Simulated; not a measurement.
# Bi2K2F12, revPBE: a self-consistent calculation at fixed positions

Program: an electronic-structure code (development build), plane waves with its own PAW datasets. The cell is a known structure type with other elements put in, at an estimated volume, with no exact symmetry. It was generated, and needn't be a real material.

## Input

Lengths are in Å, energies in eV and positions fractional. Keys for the starting density, mixing and convergence are left out.

```yaml
crystal:
  lattice:
    - [5.23382847, 0.09396023, -0.00470886]
    - [0.09396023, 5.34233621, 0.01781843]
    - [-0.0090346, 0.03419097, 10.20360461]
  atoms:
    - { symbol: Bi, position: [0.018085, 0.008295, 0.263505] }
    - { symbol: Bi, position: [0.989541, 0.970871, 0.756434] }
    - { symbol: K, position: [0.504752, 0.568395, 0.984968] }
    - { symbol: K, position: [0.472896, 0.503944, 0.491152] }
    - { symbol: F, position: [0.248579, 0.686566, 0.248355] }
    - { symbol: F, position: [0.731062, 0.719112, 0.763547] }
    - { symbol: F, position: [0.743344, 0.317891, 0.257532] }
    - { symbol: F, position: [0.319582, 0.269599, 0.736868] }
    - { symbol: F, position: [0.320679, 0.154346, 0.083285] }
    - { symbol: F, position: [0.123034, 0.703513, 0.91031] }
    - { symbol: F, position: [0.755879, 0.847779, 0.098116] }
    - { symbol: F, position: [0.863067, 0.266101, 0.911823] }
    - { symbol: F, position: [0.727347, 0.120368, 0.607791] }
    - { symbol: F, position: [0.900031, 0.729342, 0.362762] }
    - { symbol: F, position: [0.265642, 0.88808, 0.602447] }
    - { symbol: F, position: [0.094595, 0.307099, 0.377819] }
kpoints:
  mp_grid: { grid: [4, 4, 2], shift: [0.5, 0.5, 0.0] }
magnetization:
  spin_polarized: false
scf:
  occupations: { method: fermi_dirac, width: 0.0127 }
  lower_state_search: "off"
hamiltonian:
  pseudopotentials: { kind: paw }
  xc: revpbe
basis:
  ecutwfc: 420
```

## Result

- Free energy: -37611.4428 eV per cell, -2350.7152 eV per atom (its zero depends on the PAW datasets)
- Energy extrapolated to zero smearing: -37611.4427 eV per cell
- Valence electrons: 132
- k-points at the start of the run: 16
- Spin: not polarised

Electrons near each atom are the smooth valence density's integral over a sphere (radii in Å: Bi 1.40, K 1.40, F 0.96). The spheres may overlap, only waves up to 11 Å⁻¹ are summed, and the values aren't ionic charges.

| Atom | Electrons |
|---|---|
| Bi 1 | 12.86 |
| Bi 2 | 12.66 |
| K 3 | 7.94 |
| K 4 | 7.83 |
| F 5 | 6.65 |
| F 6 | 6.71 |
| F 7 | 6.62 |
| F 8 | 6.55 |
| F 9 | 6.53 |
| F 10 | 6.62 |
| F 11 | 6.59 |
| F 12 | 6.56 |
| F 13 | 6.62 |
| F 14 | 6.74 |
| F 15 | 6.63 |
| F 16 | 6.68 |

Long-wave Fourier components of the smooth valence density, as its integral over the cell times exp(-iG·r), in electrons:

| h k l | d, Å | Re | Im |
|---|---|---|---|
| 0 0 1 | 10.203 | 2.26 | -1.39 |
| 0 1 0 | 5.340 | 13.2 | 4.32 |
| 1 0 0 | 5.231 | 20.2 | 0.17 |
| 0 0 2 | 5.102 | -20.5 | 5.45 |
| 0 1 1 | 4.744 | -2.30 | 9.53 |
| 0 1 -1 | 4.718 | 0.00 | -1.63 |
| 1 0 -1 | 4.659 | 0.46 | 9.07 |
| 1 0 1 | 4.652 | -2.73 | -3.13 |
| 1 1 0 | 3.805 | 24.1 | 5.01 |
| 0 1 2 | 3.701 | -20.5 | -20.2 |
| 0 1 -2 | 3.676 | -16.6 | 19.0 |
| 1 -1 0 | 3.672 | 23.6 | -2.11 |
| 1 0 -2 | 3.656 | -23.0 | -23.7 |
| 1 0 2 | 3.649 | -26.5 | 18.9 |

This state isn't known to be the ground state.
